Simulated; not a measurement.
# Ag6Se4Rb2, PBEsol with spin-orbit coupling: a self-consistent calculation at fixed positions

Program: an electronic-structure code (development build), plane waves with its own PAW datasets. The cell matches entry 1510035 of the Crystallography Open Database, at 0.997 times its volume per atom.

## Input

Lengths are in Å, energies in eV and positions fractional. Keys for the starting density, mixing and convergence are left out.

```yaml
crystal:
  lattice:
    - [0.0, 4.402839, 0.0]
    - [8.319137, -2.201419, 0.0]
    - [3.58656, 0.0, -8.085908]
  atoms:
    - { symbol: Ag, position: [0.0568, 0.1136, 0.601] }
    - { symbol: Ag, position: [0.9432, 0.8864, 0.399] }
    - { symbol: Se, position: [0.5192, 0.0384, 0.7801] }
    - { symbol: Se, position: [0.4808, 0.9616, 0.2199] }
    - { symbol: Ag, position: [0.5922, 0.1844, 0.3559] }
    - { symbol: Ag, position: [0.4078, 0.8156, 0.6441] }
    - { symbol: Ag, position: [0.6891, 0.3782, 0.5587] }
    - { symbol: Ag, position: [0.3109, 0.6218, 0.4413] }
    - { symbol: Se, position: [0.1993, 0.3986, 0.3029] }
    - { symbol: Se, position: [0.8007, 0.6014, 0.6971] }
    - { symbol: Rb, position: [0.1358, 0.2716, 0.9531] }
    - { symbol: Rb, position: [0.8642, 0.7284, 0.0469] }
kpoints:
  mp_grid: { grid: [4, 3, 3], shift: [0.5, 0.0, 0.5] }
magnetization:
  noncollinear: true
  spin_orbit: true
scf:
  occupations: { method: fermi_dirac }
hamiltonian:
  pseudopotentials: { kind: paw_fr }
  xc: pbesol
basis:
  ecutwfc: 420
```

## Result

- Free energy: -73284.6214 eV per cell, -6107.0518 eV per atom (its zero depends on the PAW datasets)
- Energy extrapolated to zero smearing: -73284.6186 eV per cell
- Valence electrons: 196
- k-points at the start of the run: 18
- Spin: spinor wavefunctions, with every site's spin moment under 0.01 μB

Electrons near each atom are the smooth valence density's integral over a sphere (radii in Å: Ag 1.40, Se 1.40, Rb 1.40). The spheres may overlap, only waves up to 11 Å⁻¹ are summed, and the values aren't ionic charges.

| Atom | Electrons |
|---|---|
| Ag 1 | 18.07 |
| Ag 2 | 18.07 |
| Se 3 | 15.03 |
| Se 4 | 15.03 |
| Ag 5 | 18.04 |
| Ag 6 | 18.04 |
| Ag 7 | 18.05 |
| Ag 8 | 18.05 |
| Se 9 | 14.97 |
| Se 10 | 14.97 |
| Rb 11 | 7.46 |
| Rb 12 | 7.46 |

Long-wave Fourier components of the smooth valence density, as its integral over the cell times exp(-iG·r), in electrons:

| h k l | d, Å | Re | Im |
|---|---|---|---|
| 0 0 1 | 8.086 | -73.2 | 0.00 |
| 0 1 0 | 7.605 | 18.4 | 0.00 |
| 0 1 1 | 7.180 | -3.42 | 0.00 |
| 0 1 -1 | 4.674 | 12.5 | 0.00 |
| 0 1 2 | 4.381 | -8.59 | 0.00 |
| 1 0 0 | 4.229 | -18.4 | 0.00 |
| 1 -1 0 | 4.229 | -18.4 | 0.00 |
| 0 2 1 | 4.149 | 22.8 | 0.00 |
| 0 0 2 | 4.043 | -10.7 | 0.00 |
| 1 0 1 | 3.934 | -11.4 | 0.00 |
| 1 -1 -1 | 3.934 | -11.4 | 0.00 |
| 0 2 0 | 3.802 | 4.61 | 0.00 |
| 0 2 2 | 3.590 | -26.1 | 0.00 |
| 1 -1 1 | 3.585 | 16.2 | 0.00 |

This state isn't known to be the ground state.
